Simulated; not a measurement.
# EuO6, PBE: a self-consistent calculation at fixed positions

Program: an electronic-structure code (development build), plane waves with its own PAW datasets. The system is an isolated atom, molecule or cluster in a periodic box.

## Input

Lengths are in Å, energies in eV and positions fractional. Keys for the starting density, mixing and convergence are left out.

```yaml
crystal:
  lattice:
    - [13.20871, 0.0, 0.0]
    - [0.0, 13.20871, 0.0]
    - [0.0, 0.0, 13.20871]
  atoms:
    - { symbol: Eu, position: [0.5, 0.5, 0.5], spin: 7 }
    - { symbol: O, position: [0.342414132, 0.5, 0.5] }
    - { symbol: O, position: [0.5, 0.342414132, 0.5] }
    - { symbol: O, position: [0.657585868, 0.5, 0.5] }
    - { symbol: O, position: [0.5, 0.657585868, 0.5] }
    - { symbol: O, position: [0.5, 0.5, 0.342414132] }
    - { symbol: O, position: [0.5, 0.5, 0.657585868] }
kpoints:
  mp_grid: { grid: [1, 1, 1], shift: [0.0, 0.0, 0.0] }
magnetization:
  spin_polarized: true
scf:
  occupations: { method: gaussian, width: 0.1211 }
hamiltonian:
  pseudopotentials: { kind: paw }
  xc: pbe
basis:
  ecutwfc: 420
```

## Result

- Free energy: -12151.2986 eV per cell, -1735.8998 eV per atom (its zero depends on the PAW datasets)
- Energy extrapolated to zero smearing: -12151.2519 eV per cell
- Valence electrons: 53
- k-points at the start of the run: 1
- Spin: collinear
- Total spin moment of the cell: about -3.0 μB

Electrons near each atom are the smooth valence density's integral over a sphere (radii in Å: Eu 1.40, O 0.95). The spheres may overlap, only waves up to 11 Å⁻¹ are summed, and the values aren't ionic charges. The spin moments are the program's own, from other spheres that don't overlap.

| Atom | Electrons | Spin moment, μB |
|---|---|---|
| Eu 1 | 15.55 | 5.18 |
| O 2 | 5.25 | -1.26 |
| O 3 | 5.25 | -1.26 |
| O 4 | 5.25 | -1.26 |
| O 5 | 5.25 | -1.26 |
| O 6 | 5.25 | -1.26 |
| O 7 | 5.25 | -1.26 |

Long-wave Fourier components of the smooth valence density, as its integral over the cell times exp(-iG·r), in electrons:

| h k l | d, Å | Re | Im |
|---|---|---|---|
| 0 0 1 | 13.209 | -46.3 | 0.00 |
| 0 1 0 | 13.209 | -46.3 | 0.00 |
| 1 0 0 | 13.209 | -46.3 | 0.00 |
| 0 1 1 | 9.340 | 39.9 | 0.00 |
| 0 1 -1 | 9.340 | 39.9 | 0.00 |
| 1 0 1 | 9.340 | 39.9 | 0.00 |
| 1 0 -1 | 9.340 | 39.9 | 0.00 |
| 1 1 0 | 9.340 | 39.9 | 0.00 |
| 1 -1 0 | 9.340 | 39.9 | 0.00 |
| 1 1 1 | 7.626 | -33.8 | 0.00 |
| 1 1 -1 | 7.626 | -33.8 | 0.00 |
| 1 -1 1 | 7.626 | -33.8 | 0.00 |
| 1 -1 -1 | 7.626 | -33.8 | 0.00 |
| 0 0 2 | 6.604 | 32.5 | 0.00 |

This state isn't known to be the ground state.
